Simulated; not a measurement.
# Tl6Se6As2, PBE: a self-consistent calculation at fixed positions

Program: an electronic-structure code (development build), plane waves with its own PAW datasets. The cell is strained, with displaced atoms. It was generated, and needn't be a real material.

## Input

Lengths are in Å, energies in eV and positions fractional. Keys for the starting density, mixing and convergence are left out.

```yaml
crystal:
  lattice:
    - [4.937268, 8.553306, 0.036]
    - [-4.936602, 2.860673, 2.372001]
    - [0.016813, 0.020161, 7.126789]
  atoms:
    - { symbol: Tl, position: [0.299566, 0.311329, 0.894944] }
    - { symbol: Tl, position: [0.813288, 0.81601, 0.396681] }
    - { symbol: Tl, position: [0.198016, 0.810717, 0.405799] }
    - { symbol: Tl, position: [0.681485, 0.315932, 0.885313] }
    - { symbol: Tl, position: [0.994998, 0.377664, 0.220934] }
    - { symbol: Tl, position: [0.508828, 0.872745, 0.709909] }
    - { symbol: Se, position: [0.307724, 0.309969, 0.350251] }
    - { symbol: Se, position: [0.808606, 0.803785, 0.843517] }
    - { symbol: Se, position: [0.173149, 0.821489, 0.834229] }
    - { symbol: Se, position: [0.691978, 0.303811, 0.345432] }
    - { symbol: Se, position: [0.996327, 0.373219, 0.653665] }
    - { symbol: Se, position: [0.490825, 0.892799, 0.157725] }
    - { symbol: As, position: [0.00414, 0.983127, 0.759097] }
    - { symbol: As, position: [0.49154, 0.509636, 0.23658] }
kpoints:
  mp_grid: { grid: [2, 3, 3], shift: [0.5, 0.0, 0.0] }
magnetization:
  spin_polarized: false
scf:
  occupations: { method: fermi_dirac }
  lower_state_search: "off"
hamiltonian:
  pseudopotentials: { kind: paw }
  xc: pbe
basis:
  ecutwfc: 420
```

## Result

- Free energy: -111190.2922 eV per cell, -7942.1637 eV per atom (its zero depends on the PAW datasets)
- Energy extrapolated to zero smearing: -111190.2339 eV per cell
- Valence electrons: 204
- k-points at the start of the run: 9
- Spin: not polarised

Electrons near each atom are the smooth valence density's integral over a sphere (radii in Å: Tl 1.40, Se 1.40, As 1.40). The spheres may overlap, only waves up to 11 Å⁻¹ are summed, and the values aren't ionic charges.

| Atom | Electrons |
|---|---|
| Tl 1 | 11.16 |
| Tl 2 | 11.18 |
| Tl 3 | 11.18 |
| Tl 4 | 11.16 |
| Tl 5 | 11.18 |
| Tl 6 | 11.16 |
| Se 7 | 15.14 |
| Se 8 | 15.11 |
| Se 9 | 15.60 |
| Se 10 | 15.00 |
| Se 11 | 15.07 |
| Se 12 | 15.08 |
| As 13 | 15.09 |
| As 14 | 14.48 |

Long-wave Fourier components of the smooth valence density, as the integral over the cell of the density times exp(-iG·r), in electrons:

| h k l | d, Å | Re | Im |
|---|---|---|---|
| 1 0 0 | 9.876 | 1.58 | -0.69 |
| 0 0 1 | 6.582 | -1.49 | 1.70 |
| 0 1 0 | 5.707 | 1.75 | 0.66 |
| 1 0 1 | 5.494 | -12.9 | 38.1 |
| 0 1 1 | 5.474 | -12.9 | 36.2 |
| 1 0 -1 | 5.460 | -10.1 | -37.3 |
| 1 1 0 | 4.942 | 3.54 | 0.03 |
| 1 -1 0 | 4.941 | 4.53 | -1.60 |
| 2 0 0 | 4.938 | 4.33 | -0.38 |
| 1 1 1 | 4.799 | -0.88 | 1.51 |
| 1 -1 -1 | 4.776 | -0.68 | -6.37 |
| 2 0 1 | 3.963 | 11.5 | -0.70 |
| 2 0 -1 | 3.937 | -4.15 | -2.02 |
| 2 1 0 | 3.735 | 0.71 | 0.14 |

This state isn't known to be the ground state.
